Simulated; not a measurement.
# Ir8Tl4, r2SCAN: a self-consistent calculation at fixed positions

Program: an electronic-structure code (development build), plane waves with its own PAW datasets. The cell is a slab in vacuum. It was generated, and needn't be a real material.

## Input

Lengths are in Å, energies in eV and positions fractional. Keys for the starting density, mixing and convergence are left out.

```yaml
crystal:
  lattice:
    - [5.394841, 0.0, 0.0]
    - [-0.00054, -5.396275, 0.0]
    - [0.0, 0.0, 23.58765982]
  atoms:
    - { symbol: Ir, position: [0.881345, 0.337005, 0.43380792] }
    - { symbol: Ir, position: [0.406931, 0.838983, 0.59267347] }
    - { symbol: Ir, position: [0.669501, 0.5819, 0.36035792] }
    - { symbol: Ir, position: [0.196115, 0.054893, 0.50713] }
    - { symbol: Ir, position: [0.431281, 0.340769, 0.4316775] }
    - { symbol: Ir, position: [0.929347, 0.772928, 0.61000686] }
    - { symbol: Ir, position: [0.63122, 0.049798, 0.3632502] }
    - { symbol: Ir, position: [0.20722, 0.576142, 0.5065309] }
    - { symbol: Tl, position: [0.17087, 0.788568, 0.39020593] }
    - { symbol: Tl, position: [0.658555, 0.277563, 0.55767041] }
    - { symbol: Tl, position: [0.675368, 0.829727, 0.47754037] }
    - { symbol: Tl, position: [0.252984, 0.297899, 0.63964208] }
kpoints:
  mp_grid: { grid: [4, 4, 1], shift: [0.5, 0.5, 0.0] }
magnetization:
  spin_polarized: false
scf:
  occupations: { method: fermi_dirac }
  lower_state_search: "off"
hamiltonian:
  pseudopotentials: { kind: paw }
  xc: r2scan
efield:
  axis: 3
  dipole_correction: true
  amplitude: 0.21
basis:
  ecutwfc: 500
```

## Result

- Free energy: -141411.3027 eV per cell, -11784.2752 eV per atom (its zero depends on the PAW datasets)
- Energy extrapolated to zero smearing: -141411.0558 eV per cell
- Valence electrons: 188
- k-points at the start of the run: 8
- Spin: not polarised

Electrons near each atom are the smooth valence density's integral over a sphere (radii in Å: Ir 1.40, Tl 1.40). The spheres may overlap, only waves up to 11 Å⁻¹ are summed, and the values aren't ionic charges.

| Atom | Electrons |
|---|---|
| Ir 1 | 16.08 |
| Ir 2 | 15.87 |
| Ir 3 | 16.02 |
| Ir 4 | 15.95 |
| Ir 5 | 16.26 |
| Ir 6 | 15.60 |
| Ir 7 | 15.92 |
| Ir 8 | 15.99 |
| Tl 9 | 11.26 |
| Tl 10 | 11.29 |
| Tl 11 | 11.30 |
| Tl 12 | 11.23 |

Long-wave Fourier components of the smooth valence density, as its integral over the cell times exp(-iG·r), in electrons:

| h k l | d, Å | Re | Im |
|---|---|---|---|
| 0 0 1 | 23.588 | -156 | -13.7 |
| 0 0 2 | 11.794 | 79.7 | 18.1 |
| 0 0 3 | 7.863 | -3.50 | -11.6 |
| 0 0 4 | 5.897 | -35.6 | 1.42 |
| 0 1 0 | 5.396 | -0.93 | 5.40 |
| 1 0 0 | 5.395 | -15.0 | -3.86 |
| 0 1 1 | 5.260 | -3.77 | 2.52 |
| 0 1 -1 | 5.260 | 5.64 | -8.83 |
| 1 0 1 | 5.259 | 31.1 | 18.2 |
| 1 0 -1 | 5.259 | -10.2 | -3.99 |
| 0 1 2 | 4.907 | 10.4 | -13.3 |
| 0 1 -2 | 4.907 | -12.5 | 8.24 |
| 1 0 2 | 4.906 | -26.1 | -27.1 |
| 1 0 -2 | 4.906 | 25.6 | -1.21 |

This state isn't known to be the ground state.
